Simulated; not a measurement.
# H4Na2Fe2, a composed functional: a self-consistent calculation at fixed positions

Program: an electronic-structure code (development build), plane waves with its own PAW datasets. The cell is a known structure type with other elements put in, at an estimated volume. It was generated, and needn't be a real material.

## Input

Lengths are in Å, energies in eV and positions fractional. Keys for the starting density, mixing and convergence are left out.

```yaml
crystal:
  lattice:
    - [0.0, 0.0, 4.612277]
    - [5.338283, 0.0, 0.0]
    - [2.669142, 4.625088, -2.306138]
  atoms:
    - { symbol: H, position: [0.865, 0.085, 0.23] }
    - { symbol: H, position: [0.635, 0.915, 0.77] }
    - { symbol: H, position: [0.135, 0.315, 0.77] }
    - { symbol: H, position: [0.365, 0.685, 0.23] }
    - { symbol: Na, position: [0.28, 0.72, 0.56] }
    - { symbol: Na, position: [0.72, 0.28, 0.44] }
    - { symbol: Fe, position: [0.0, 0.0, 0.0] }
    - { symbol: Fe, position: [0.5, 0.0, 0.0] }
kpoints:
  mp_grid: { grid: [3, 2, 2], shift: [0, 0, 0] }
magnetization:
  spin_polarized: false
scf:
  occupations: { method: fermi_dirac }
hamiltonian:
  pseudopotentials: { kind: paw }
  xc: { exchange: pbe, correlation: pbe, exx: { coeff: 0.139 } }
basis:
  ecutwfc: 420
```

## Result

The hybrid ran on the mesh above. Its free energy and density were then corrected to a 4×4×4 mesh, by adding the change that a PBE run showed between the two meshes.

- Free energy: -11991.0950 eV per cell, -1498.8869 eV per atom (its zero depends on the PAW datasets)
- Valence electrons: 54
- k-points at the start of the run: 6
- Spin: not polarised

Electrons near each atom are the smooth valence density's integral over a sphere (radii in Å: H 0.66, Na 1.40, Fe 1.40). The spheres may overlap, only waves up to 11 Å⁻¹ are summed, and the values aren't ionic charges.

| Atom | Electrons |
|---|---|
| H 1 | 0.63 |
| H 2 | 0.63 |
| H 3 | 0.63 |
| H 4 | 0.63 |
| Na 5 | 8.34 |
| Na 6 | 8.34 |
| Fe 7 | 15.68 |
| Fe 8 | 15.62 |

Long-wave Fourier components of the smooth valence density, as its integral over the cell times exp(-iG·r), in electrons:

| h k l | d, Å | Re | Im |
|---|---|---|---|
| 0 0 1 | 4.625 | 13.7 | 0.00 |
| 0 1 0 | 4.624 | 25.4 | 0.00 |
| 0 1 1 | 4.624 | 25.4 | 0.00 |
| 1 0 0 | 4.128 | -2.73 | 0.00 |
| 1 0 -1 | 4.128 | -2.73 | 0.00 |
| 1 1 0 | 3.490 | 14.1 | 0.00 |
| 1 -1 -1 | 3.490 | 14.1 | 0.00 |
| 1 1 -1 | 2.786 | -12.0 | 2.48 |
| 1 1 1 | 2.786 | -12.0 | -2.48 |
| 1 -1 0 | 2.786 | -12.0 | 2.48 |
| 1 -1 -2 | 2.786 | -12.0 | -2.48 |
| 0 1 -1 | 2.670 | 27.3 | 0.00 |
| 0 1 2 | 2.670 | 27.3 | 0.00 |
| 0 2 1 | 2.669 | 31.9 | 0.00 |

This state isn't known to be the ground state.
